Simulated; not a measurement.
# F2O2Cl2Pb4, HSE06: a self-consistent calculation at fixed positions

Program: an electronic-structure code (development build), plane waves with its own PAW datasets. The cell is strained, with displaced atoms. It was generated, and needn't be a real material.

## Input

Lengths are in Å, energies in eV and positions fractional. Keys for the starting density, mixing and convergence are left out.

```yaml
crystal:
  lattice:
    - [-5.653231, -0.005866, -0.010914]
    - [-0.00584, -5.533389, 0.138828]
    - [0.014818, 2.614689, 6.068577]
  atoms:
    - { symbol: F, position: [0.518245, 0.258628, 0.500706] }
    - { symbol: F, position: [0.493385, 0.745409, 0.490729] }
    - { symbol: O, position: [0.001663, 0.242615, 0.503505] }
    - { symbol: O, position: [0.006594, 0.749177, 0.490595] }
    - { symbol: Cl, position: [0.787379, 0.244949, 0.008462] }
    - { symbol: Cl, position: [0.215661, 0.744703, 0.004217] }
    - { symbol: Pb, position: [0.786334, 0.891366, 0.300305] }
    - { symbol: Pb, position: [0.219234, 0.3957, 0.287069] }
    - { symbol: Pb, position: [0.783542, 0.608814, 0.709525] }
    - { symbol: Pb, position: [0.212664, 0.113722, 0.710222] }
kpoints:
  mp_grid: { grid: [2, 3, 2], shift: [0, 0, 0] }
magnetization:
  spin_polarized: false
scf:
  occupations: { method: fermi_dirac }
hamiltonian:
  pseudopotentials: { kind: paw }
  xc: hse06
basis:
  ecutwfc: 420
```

## Result

The hybrid ran on the mesh above. Its free energy and density were then corrected to a 3×4×3 mesh, by adding the change that a PBE run showed between the two meshes.

- Free energy: -52555.2895 eV per cell, -5255.5290 eV per atom (its zero depends on the PAW datasets)
- Valence electrons: 96
- k-points at the start of the run: 8
- Spin: not polarised

Electrons near each atom are the smooth valence density's integral over a sphere (radii in Å: F 0.96, O 0.95, Cl 1.28, Pb 1.40). The spheres may overlap, only waves up to 11 Å⁻¹ are summed, and the values aren't ionic charges.

| Atom | Electrons |
|---|---|
| F 1 | 6.74 |
| F 2 | 6.74 |
| O 3 | 5.76 |
| O 4 | 5.77 |
| Cl 5 | 6.23 |
| Cl 6 | 6.23 |
| Pb 7 | 12.01 |
| Pb 8 | 11.90 |
| Pb 9 | 11.88 |
| Pb 10 | 11.96 |

Long-wave Fourier components of the smooth valence density, as its integral over the cell times exp(-iG·r), in electrons:

| h k l | d, Å | Re | Im |
|---|---|---|---|
| 0 0 1 | 6.132 | -24.6 | -0.93 |
| 1 0 0 | 5.653 | 10.3 | 0.14 |
| 0 1 0 | 5.137 | -0.68 | -0.01 |
| 0 1 -1 | 4.948 | -1.25 | -0.69 |
| 1 0 -1 | 4.165 | 2.09 | -1.30 |
| 1 0 1 | 4.148 | 1.74 | -0.69 |
| 1 1 0 | 3.803 | -11.5 | 0.57 |
| 1 -1 0 | 3.801 | 13.5 | 0.71 |
| 1 1 -1 | 3.730 | -14.2 | 0.64 |
| 1 -1 1 | 3.717 | 11.6 | 0.85 |
| 0 1 1 | 3.368 | 0.79 | -0.29 |
| 0 1 -2 | 3.211 | 2.94 | -0.50 |
| 0 0 2 | 3.066 | 1.14 | 0.93 |
| 1 -1 -1 | 2.896 | -31.7 | -0.49 |

This state isn't known to be the ground state.
